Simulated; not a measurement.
# Gd2Cs2Cd2S6, r2SCAN: a self-consistent calculation at fixed positions

Program: an electronic-structure code (development build), plane waves with its own PAW datasets. The cell is a known structure type with other elements put in, then strained and with its atoms displaced. It was generated, and needn't be a real material.

## Input

Lengths are in Å, energies in eV and positions fractional. Keys for the starting density, mixing and convergence are left out.

```yaml
crystal:
  lattice:
    - [4.140868, -0.01714, -0.074808]
    - [2.102147, -7.386821, -0.095692]
    - [0.195041, -0.082136, -10.746949]
  atoms:
    - { symbol: Gd, position: [0.06487, 0.993775, 0.978219] }
    - { symbol: Gd, position: [0.051386, 0.011581, 0.476595] }
    - { symbol: Cs, position: [0.728673, 0.482686, 0.745402] }
    - { symbol: Cs, position: [0.159552, 0.502517, 0.269768] }
    - { symbol: Cd, position: [0.490243, 0.100697, 0.764802] }
    - { symbol: Cd, position: [0.551388, 0.913894, 0.234736] }
    - { symbol: S, position: [0.455505, 0.208328, 0.96983] }
    - { symbol: S, position: [0.571716, 0.777012, 0.45726] }
    - { symbol: S, position: [0.602906, 0.75745, 0.051696] }
    - { symbol: S, position: [0.368083, 0.241595, 0.533091] }
    - { symbol: S, position: [0.045861, 0.867691, 0.745848] }
    - { symbol: S, position: [0.920301, 0.089364, 0.249184] }
kpoints:
  mp_grid: { grid: [5, 3, 2], shift: [0.5, 0.0, 0.0] }
magnetization:
  spin_polarized: false
scf:
  occupations: { method: fermi_dirac }
  lower_state_search: standard
hamiltonian:
  pseudopotentials: { kind: paw }
  xc: r2scan
basis:
  ecutwfc: 500
```

## Result

- Free energy: -52035.8986 eV per cell, -4336.3249 eV per atom (its zero depends on the PAW datasets)
- Energy extrapolated to zero smearing: -52035.7527 eV per cell
- Valence electrons: 130
- k-points at the start of the run: 16
- Spin: not polarised

Electrons near each atom are the smooth valence density's integral over a sphere (radii in Å: Gd 1.40, Cs 1.40, Cd 1.40, S 1.32). The spheres may overlap, only waves up to 11 Å⁻¹ are summed, and the values aren't ionic charges.

| Atom | Electrons |
|---|---|
| Gd 1 | 15.91 |
| Gd 2 | 15.96 |
| Cs 3 | 6.69 |
| Cs 4 | 6.70 |
| Cd 5 | 18.85 |
| Cd 6 | 19.06 |
| S 7 | 5.49 |
| S 8 | 5.44 |
| S 9 | 5.46 |
| S 10 | 5.35 |
| S 11 | 5.35 |
| S 12 | 5.54 |

Long-wave Fourier components of the smooth valence density, as its integral over the cell times exp(-iG·r), in electrons:

| h k l | d, Å | Re | Im |
|---|---|---|---|
| 0 0 1 | 10.741 | 2.21 | -1.21 |
| 0 1 0 | 7.377 | 59.2 | -1.32 |
| 0 1 1 | 6.125 | 22.9 | -0.26 |
| 0 1 -1 | 6.038 | -14.5 | 3.53 |
| 0 0 2 | 5.370 | -10.5 | 8.36 |
| 0 1 2 | 4.374 | 8.64 | 6.47 |
| 0 1 -2 | 4.311 | 0.88 | -7.01 |
| 1 1 0 | 3.993 | -8.64 | -3.65 |
| 1 0 0 | 3.977 | -10.6 | -3.62 |
| 1 1 1 | 3.792 | -10.2 | 6.50 |
| 1 0 1 | 3.767 | -1.49 | -0.87 |
| 1 1 -1 | 3.696 | 7.10 | -3.60 |
| 1 0 -1 | 3.693 | -6.74 | 4.82 |
| 0 2 0 | 3.689 | 31.8 | -1.36 |

This state isn't known to be the ground state.
